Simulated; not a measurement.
# La2Ni2Mg6Mn2Ge2, a composed functional: a self-consistent calculation at fixed positions

Program: an electronic-structure code (development build), plane waves with its own PAW datasets. The cell is a stack of two films. It was generated, and needn't be a real material.

## Input

Lengths are in Å, energies in eV and positions fractional. Keys for the starting density, mixing and convergence are left out.

```yaml
crystal:
  lattice:
    - [8.59831, 0.040729, -0.166634]
    - [0.440814, -3.984569, 0.198648]
    - [-0.189125, -0.482602, 9.266987]
  atoms:
    - { symbol: La, position: [0.773746, 0.477812, 0.386753] }
    - { symbol: La, position: [0.361592, 0.730089, 0.188676] }
    - { symbol: Ni, position: [0.886649, 0.987159, 0.132905] }
    - { symbol: Ni, position: [0.231604, 0.284975, 0.456928] }
    - { symbol: Mg, position: [0.064197, 0.359711, 0.152647] }
    - { symbol: Mg, position: [0.612835, 0.080836, 0.071432] }
    - { symbol: Mg, position: [0.034554, 0.903847, 0.429262] }
    - { symbol: Mg, position: [0.540354, 0.098541, 0.519974] }
    - { symbol: Mn, position: [0.379498, 0.959626, 0.874409] }
    - { symbol: Mn, position: [0.389297, 0.476598, 0.706989] }
    - { symbol: Ge, position: [0.656085, 0.995654, 0.70978] }
    - { symbol: Ge, position: [0.166141, 0.511014, 0.859951] }
    - { symbol: Mg, position: [0.048746, 0.022486, 0.70601] }
    - { symbol: Mg, position: [0.702435, 0.478544, 0.870194] }
kpoints:
  mp_grid: { grid: [2, 5, 2], shift: [0.0, 0.5, 0.0] }
magnetization:
  spin_polarized: false
scf:
  occupations: { method: fermi_dirac }
  lower_state_search: "off"
hamiltonian:
  pseudopotentials: { kind: paw }
  xc: { exchange: r2scan, correlation: pbe }
basis:
  ecutwfc: 500
```

## Result

- Free energy: -52175.9897 eV per cell, -3726.8564 eV per atom (its zero depends on the PAW datasets)
- Energy extrapolated to zero smearing: -52175.7824 eV per cell
- Valence electrons: 176
- k-points at the start of the run: 12
- Spin: not polarised

Electrons near each atom are the smooth valence density's integral over a sphere (radii in Å: La 1.40, Ni 1.38, Mg 1.40, Mn 1.40, Ge 1.40). The spheres may overlap, only waves up to 11 Å⁻¹ are summed, and the values aren't ionic charges.

| Atom | Electrons |
|---|---|
| La 1 | 8.22 |
| La 2 | 8.23 |
| Ni 3 | 17.44 |
| Ni 4 | 17.30 |
| Mg 5 | 9.04 |
| Mg 6 | 9.08 |
| Mg 7 | 9.10 |
| Mg 8 | 9.56 |
| Mn 9 | 14.28 |
| Mn 10 | 14.25 |
| Ge 11 | 13.26 |
| Ge 12 | 13.00 |
| Mg 13 | 8.86 |
| Mg 14 | 9.00 |

Long-wave Fourier components of the smooth valence density, as its integral over the cell times exp(-iG·r), in electrons:

| h k l | d, Å | Re | Im |
|---|---|---|---|
| 0 0 1 | 9.224 | 2.59 | 15.6 |
| 1 0 0 | 8.542 | -3.81 | -14.2 |
| 1 0 -1 | 6.432 | -11.0 | 37.6 |
| 1 0 1 | 6.115 | 11.8 | -16.9 |
| 0 0 2 | 4.612 | -7.17 | 0.39 |
| 2 0 0 | 4.271 | -5.81 | -6.74 |
| 1 0 -2 | 4.147 | -21.0 | 0.09 |
| 1 0 2 | 3.975 | 21.8 | -6.01 |
| 0 1 0 | 3.970 | 20.3 | -18.7 |
| 2 0 -1 | 3.953 | -11.2 | 15.6 |
| 2 0 1 | 3.803 | 14.3 | 5.78 |
| 0 1 1 | 3.792 | 0.09 | 7.69 |
| 1 1 0 | 3.760 | -6.64 | 23.7 |
| 1 1 1 | 3.578 | 1.45 | -7.11 |

This state isn't known to be the ground state.
